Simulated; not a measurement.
# SrPt3Al2, PBEsol: a self-consistent calculation at fixed positions

Program: an electronic-structure code (development build), plane waves with its own PAW datasets. The cell is strained, with displaced atoms. It was generated, and needn't be a real material.

## Input

Lengths are in Å, energies in eV and positions fractional. Keys for the starting density, mixing and convergence are left out.

```yaml
crystal:
  lattice:
    - [5.633304, -0.030388, 0.02837]
    - [-2.842969, 4.918283, -0.023608]
    - [0.019508, -0.007482, 3.94043]
  atoms:
    - { symbol: Sr, position: [0.942953, 0.984877, 0.012503] }
    - { symbol: Pt, position: [0.493468, 0.000855, 0.552671] }
    - { symbol: Pt, position: [0.508129, 0.475106, 0.51071] }
    - { symbol: Pt, position: [0.00757, 0.486091, 0.447361] }
    - { symbol: Al, position: [0.677733, 0.327351, 0.054822] }
    - { symbol: Al, position: [0.33132, 0.705005, 0.014382] }
kpoints:
  mp_grid: { grid: [4, 4, 5], shift: [0.5, 0.0, 0.0] }
magnetization:
  spin_polarized: false
scf:
  occupations: { method: cold, width: 0.0109 }
  lower_state_search: "off"
hamiltonian:
  pseudopotentials: { kind: paw }
  xc: pbesol
basis:
  ecutwfc: 420
```

## Result

- Free energy: -41697.5193 eV per cell, -6949.5866 eV per atom (its zero depends on the PAW datasets)
- Energy extrapolated to zero smearing: -41697.5193 eV per cell
- Valence electrons: 70
- k-points at the start of the run: 40
- Spin: not polarised

Electrons near each atom are the smooth valence density's integral over a sphere (radii in Å: Sr 1.40, Pt 1.40, Al 1.40). The spheres may overlap, only waves up to 11 Å⁻¹ are summed, and the values aren't ionic charges.

| Atom | Electrons |
|---|---|
| Sr 1 | 8.12 |
| Pt 2 | 17.24 |
| Pt 3 | 17.09 |
| Pt 4 | 17.24 |
| Al 5 | 2.87 |
| Al 6 | 2.65 |

Long-wave Fourier components of the smooth valence density, as its integral over the cell times exp(-iG·r), in electrons:

| h k l | d, Å | Re | Im |
|---|---|---|---|
| 1 -1 0 | 4.907 | -10.2 | -0.04 |
| 0 1 0 | 4.903 | -8.69 | -2.88 |
| 1 0 0 | 4.862 | -9.57 | 2.00 |
| 0 0 1 | 3.940 | -30.1 | -0.16 |
| 1 -1 1 | 3.088 | 14.7 | 3.13 |
| 0 1 -1 | 3.077 | 15.5 | -3.15 |
| 1 0 1 | 3.071 | 15.2 | -6.28 |
| 0 1 1 | 3.066 | 14.9 | 9.52 |
| 1 -1 -1 | 3.057 | 13.0 | 2.04 |
| 1 0 -1 | 3.051 | 14.7 | 10.2 |
| 1 -2 0 | 2.840 | -5.01 | 1.80 |
| 2 -1 0 | 2.816 | -5.64 | 7.88 |
| 1 1 0 | 2.814 | -5.80 | 2.02 |
| 2 -2 0 | 2.454 | 27.9 | -3.36 |

This state isn't known to be the ground state.
